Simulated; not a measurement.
# InSe, r2SCAN: a self-consistent calculation at fixed positions

Program: an electronic-structure code (development build), plane waves with its own PAW datasets. The cell is a known structure type with other elements put in, then strained and with its atoms displaced. It was generated, and needn't be a real material.

## Input

Lengths are in Å, energies in eV and positions fractional. Keys for the starting density, mixing and convergence are left out.

```yaml
crystal:
  lattice:
    - [3.427471, 0.051644, 0.038297]
    - [0.051644, 3.427554, -0.027869]
    - [0.038297, -0.027869, 3.595801]
  atoms:
    - { symbol: In, position: [0.996314, 0.006561, 0.013586] }
    - { symbol: Se, position: [0.497634, 0.505807, 0.521143] }
kpoints:
  mp_grid: { grid: [5, 5, 5], shift: [0.5, 0.0, 0.5] }
magnetization:
  spin_polarized: false
scf:
  occupations: { method: fermi_dirac, width: 0.0389 }
  lower_state_search: "off"
hamiltonian:
  pseudopotentials: { kind: paw }
  xc: r2scan
basis:
  ecutwfc: 500
```

## Result

- Free energy: -11090.3610 eV per cell, -5545.1805 eV per atom (its zero depends on the PAW datasets)
- Energy extrapolated to zero smearing: -11090.3602 eV per cell
- Valence electrons: 29
- k-points at the start of the run: 63
- Spin: not polarised

Electrons near each atom are the smooth valence density's integral over a sphere (radii in Å: In 1.40, Se 1.40). The spheres may overlap, only waves up to 11 Å⁻¹ are summed, and the values aren't ionic charges.

| Atom | Electrons |
|---|---|
| In 1 | 11.32 |
| Se 2 | 15.05 |

Long-wave Fourier components of the smooth valence density, as its integral over the cell times exp(-iG·r), in electrons:

| h k l | d, Å | Re | Im |
|---|---|---|---|
| 0 0 1 | 3.595 | -3.43 | 0.87 |
| 0 1 0 | 3.426 | -3.45 | 0.09 |
| 1 0 0 | 3.426 | -3.47 | 0.02 |
| 1 0 1 | 2.508 | 15.8 | -1.52 |
| 0 1 -1 | 2.501 | 15.8 | 1.20 |
| 1 1 0 | 2.460 | 15.6 | -0.32 |
| 0 1 1 | 2.460 | 15.4 | -2.37 |
| 1 0 -1 | 2.453 | 15.4 | 2.06 |
| 1 -1 0 | 2.386 | 15.1 | 0.86 |
| 1 1 1 | 2.034 | -2.88 | 0.70 |
| 1 1 -1 | 2.026 | -2.91 | -0.54 |
| 1 -1 1 | 2.013 | -2.92 | 0.53 |
| 1 -1 -1 | 1.964 | -2.86 | -0.70 |
| 0 0 2 | 1.797 | 10.6 | -2.49 |

This state isn't known to be the ground state.
